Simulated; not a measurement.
# Tm4S6, PBE: a self-consistent calculation at fixed positions

Program: an electronic-structure code (development build), plane waves with its own PAW datasets. The cell is disordered. It was generated, and needn't be a real material.

## Input

Lengths are in Å, energies in eV and positions fractional. Keys for the starting density, mixing and convergence are left out.

```yaml
crystal:
  lattice:
    - [6.34344, 0.039168, -0.568622]
    - [-0.130786, 6.762139, -0.903826]
    - [1.098145, 1.216021, 6.108824]
  atoms:
    - { symbol: Tm, position: [0.620877, 0.185751, 0.722968] }
    - { symbol: Tm, position: [0.545203, 0.920021, 0.235587] }
    - { symbol: Tm, position: [0.205995, 0.747718, 0.696835] }
    - { symbol: Tm, position: [0.345762, 0.40813, 0.292867] }
    - { symbol: S, position: [0.875236, 0.523319, 0.47972] }
    - { symbol: S, position: [0.102429, 0.774865, 0.170159] }
    - { symbol: S, position: [0.677775, 0.717914, 0.757345] }
    - { symbol: S, position: [0.112284, 0.150331, 0.999948] }
    - { symbol: S, position: [0.798725, 0.564001, 0.096252] }
    - { symbol: S, position: [0.960504, 0.02382, 0.411966] }
kpoints:
  mp_grid: { grid: [3, 3, 3], shift: [0.5, 0.5, 0.0] }
magnetization:
  spin_polarized: false
scf:
  occupations: { method: fermi_dirac }
  lower_state_search: "off"
hamiltonian:
  pseudopotentials: { kind: paw }
  xc: pbe
basis:
  ecutwfc: 420
```

## Result

- Free energy: -57062.0469 eV per cell, -5706.2047 eV per atom (its zero depends on the PAW datasets)
- Energy extrapolated to zero smearing: -57061.2490 eV per cell
- Valence electrons: 128
- k-points at the start of the run: 14
- Spin: not polarised

Electrons near each atom are the smooth valence density's integral over a sphere (radii in Å: Tm 1.40, S 1.32). The spheres may overlap, only waves up to 11 Å⁻¹ are summed, and the values aren't ionic charges.

| Atom | Electrons |
|---|---|
| Tm 1 | 20.72 |
| Tm 2 | 20.76 |
| Tm 3 | 20.71 |
| Tm 4 | 20.74 |
| S 5 | 5.17 |
| S 6 | 5.21 |
| S 7 | 5.15 |
| S 8 | 5.05 |
| S 9 | 5.14 |
| S 10 | 5.16 |

Long-wave Fourier components of the smooth valence density, as its integral over the cell times exp(-iG·r), in electrons:

| h k l | d, Å | Re | Im |
|---|---|---|---|
| 0 1 0 | 6.811 | 6.84 | 8.19 |
| 1 0 0 | 6.344 | -25.1 | -9.06 |
| 0 0 1 | 6.289 | -11.3 | -6.10 |
| 0 1 1 | 4.764 | 3.24 | 5.46 |
| 1 0 1 | 4.677 | -7.14 | 15.7 |
| 1 -1 0 | 4.657 | -23.5 | 0.71 |
| 1 1 0 | 4.628 | 4.13 | 28.6 |
| 0 1 -1 | 4.489 | 6.03 | -4.65 |
| 1 0 -1 | 4.282 | 9.02 | -7.79 |
| 1 1 1 | 3.929 | -14.9 | 21.0 |
| 1 -1 1 | 3.786 | 30.2 | -31.9 |
| 1 -1 -1 | 3.701 | -19.4 | 31.9 |
| 1 1 -1 | 3.554 | -4.19 | -44.8 |
| 0 2 0 | 3.406 | -11.5 | 9.63 |

This state isn't known to be the ground state.
